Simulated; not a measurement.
# O3PbTi, PBE with spin-orbit coupling: a self-consistent calculation at fixed positions

Program: an electronic-structure code (development build), plane waves with its own PAW datasets. The cell is strained, with displaced atoms. It was generated, and needn't be a real material.

## Input

Lengths are in Å, energies in eV and positions fractional. Keys for the starting density, mixing and convergence are left out.

```yaml
crystal:
  lattice:
    - [3.94830423, 0.01593022, 0.1111155]
    - [0.01593022, 3.96980647, 0.04862658]
    - [0.11768753, 0.05150265, 4.17666164]
  atoms:
    - { symbol: O, position: [0.50514734, 0.00219968, 0.61518772] }
    - { symbol: O, position: [0.98717744, 0.50113368, 0.61611137] }
    - { symbol: O, position: [0.48468579, 0.50525688, 0.13062741] }
    - { symbol: Pb, position: [0.99133537, 0.99484988, 0.00101384] }
    - { symbol: Ti, position: [0.51379171, 0.48528959, 0.53337326], spin: 1, spin_axis: [0.02816, 0.01233, 0.99953] }
kpoints:
  mp_grid: { grid: [5, 5, 4], shift: [0.0, 0.5, 0.5] }
magnetization:
  noncollinear: true
  spin_orbit: true
scf:
  occupations: { method: fermi_dirac }
hamiltonian:
  pseudopotentials: { kind: paw_fr }
  xc: pbe
basis:
  ecutwfc: 420
```

## Result

- Free energy: -16150.7559 eV per cell, -3230.1512 eV per atom (its zero depends on the PAW datasets)
- Energy extrapolated to zero smearing: -16150.7559 eV per cell
- Valence electrons: 44
- k-points at the start of the run: 100
- Spin: spinor wavefunctions, with every site's spin moment under 0.01 μB

Electrons near each atom are the smooth valence density's integral over a sphere (radii in Å: O 0.95, Pb 1.40, Ti 1.40). The spheres may overlap, only waves up to 11 Å⁻¹ are summed, and the values aren't ionic charges.

| Atom | Electrons |
|---|---|
| O 1 | 5.68 |
| O 2 | 5.68 |
| O 3 | 5.73 |
| Pb 4 | 11.82 |
| Ti 5 | 12.19 |

Long-wave Fourier components of the smooth valence density, as the integral over the cell of the density times exp(-iG·r), in electrons:

| h k l | d, Å | Re | Im |
|---|---|---|---|
| 0 0 1 | 4.171 | -3.24 | 4.85 |
| 0 1 0 | 3.969 | -4.31 | -0.37 |
| 1 0 0 | 3.943 | -4.31 | 1.36 |
| 1 0 1 | 2.949 | 10.4 | 0.87 |
| 0 1 1 | 2.911 | 11.3 | 2.70 |
| 0 1 -1 | 2.841 | 10.5 | -0.70 |
| 1 1 0 | 2.807 | 9.41 | 0.79 |
| 1 0 -1 | 2.788 | 11.4 | -2.50 |
| 1 -1 0 | 2.788 | 9.23 | -0.83 |
| 1 1 1 | 2.393 | 8.32 | -5.91 |
| 1 -1 1 | 2.342 | 8.68 | -4.81 |
| 1 -1 -1 | 2.294 | 6.95 | 7.93 |
| 1 1 -1 | 2.270 | 7.25 | 6.88 |
| 0 0 2 | 2.085 | 9.68 | -11.7 |

This state isn't known to be the ground state.
